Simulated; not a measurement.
# Sr2MnO4, PBE: a self-consistent calculation at fixed positions

Program: an electronic-structure code (development build), plane waves with its own PAW datasets. The cell is strained, with displaced atoms. It was generated, and needn't be a real material.

## Input

Lengths are in Å, energies in eV and positions fractional. Keys for the starting density, mixing and convergence are left out.

```yaml
crystal:
  lattice:
    - [0.023287, 3.622647, -0.014317]
    - [3.762685, 0.023287, 0.015019]
    - [1.868207, 1.846588, -6.074334]
  atoms:
    - { symbol: Sr, position: [0.314234, 0.40993, 0.273934] }
    - { symbol: Sr, position: [0.650587, 0.587987, 0.743478] }
    - { symbol: Mn, position: [0.986929, 0.027839, 0.002379] }
    - { symbol: O, position: [0.534605, 0.044055, 0.987196] }
    - { symbol: O, position: [0.973007, 0.49216, 0.031736] }
    - { symbol: O, position: [0.178586, 0.137202, 0.698097] }
    - { symbol: O, position: [0.86633, 0.817423, 0.251162] }
kpoints:
  mp_grid: { grid: [5, 5, 3], shift: [0.0, 0.0, 0.5] }
magnetization:
  spin_polarized: true
scf:
  occupations: { method: fermi_dirac }
hamiltonian:
  pseudopotentials: { kind: paw }
  xc: pbe
basis:
  ecutwfc: 420
```

## Result

- Free energy: -13260.0848 eV per cell, -1894.2978 eV per atom (its zero depends on the PAW datasets)
- Energy extrapolated to zero smearing: -13260.0684 eV per cell
- Valence electrons: 59
- k-points at the start of the run: 38
- Spin: collinear
- Total spin moment of the cell: about 2.9 μB

Electrons near each atom are the smooth valence density's integral over a sphere (radii in Å: Sr 1.40, Mn 1.40, O 0.95). The spheres may overlap, only waves up to 11 Å⁻¹ are summed, and the values aren't ionic charges. The spin moments are the program's own, from other spheres that don't overlap.

| Atom | Electrons | Spin moment, μB |
|---|---|---|
| Sr 1 | 8.38 | 0.02 |
| Sr 2 | 8.33 | 0.01 |
| Mn 3 | 17.94 | 1.82 |
| O 4 | 5.95 | 0.09 |
| O 5 | 5.86 | 0.04 |
| O 6 | 5.71 | 0.06 |
| O 7 | 5.99 | 0.11 |

Long-wave Fourier components of the smooth valence density, as its integral over the cell times exp(-iG·r), in electrons:

| h k l | d, Å | Re | Im |
|---|---|---|---|
| 0 0 1 | 6.074 | 21.2 | -1.01 |
| 0 1 0 | 3.602 | 6.59 | -2.98 |
| 0 1 1 | 3.586 | 13.0 | 0.16 |
| 1 0 1 | 3.479 | 9.27 | 0.94 |
| 1 0 0 | 3.464 | 11.1 | 1.39 |
| 0 0 2 | 3.037 | 1.34 | -3.09 |
| 0 1 -1 | 2.768 | 6.66 | -3.70 |
| 0 1 2 | 2.745 | 11.4 | -4.84 |
| 1 0 2 | 2.711 | 8.11 | -1.42 |
| 1 0 -1 | 2.689 | 9.41 | 7.19 |
| 1 1 1 | 2.626 | 17.2 | 2.31 |
| 1 -1 0 | 2.593 | 15.5 | 0.10 |
| 1 1 2 | 2.411 | 0.89 | 1.00 |
| 1 1 0 | 2.410 | -1.77 | 0.17 |

This state isn't known to be the ground state.
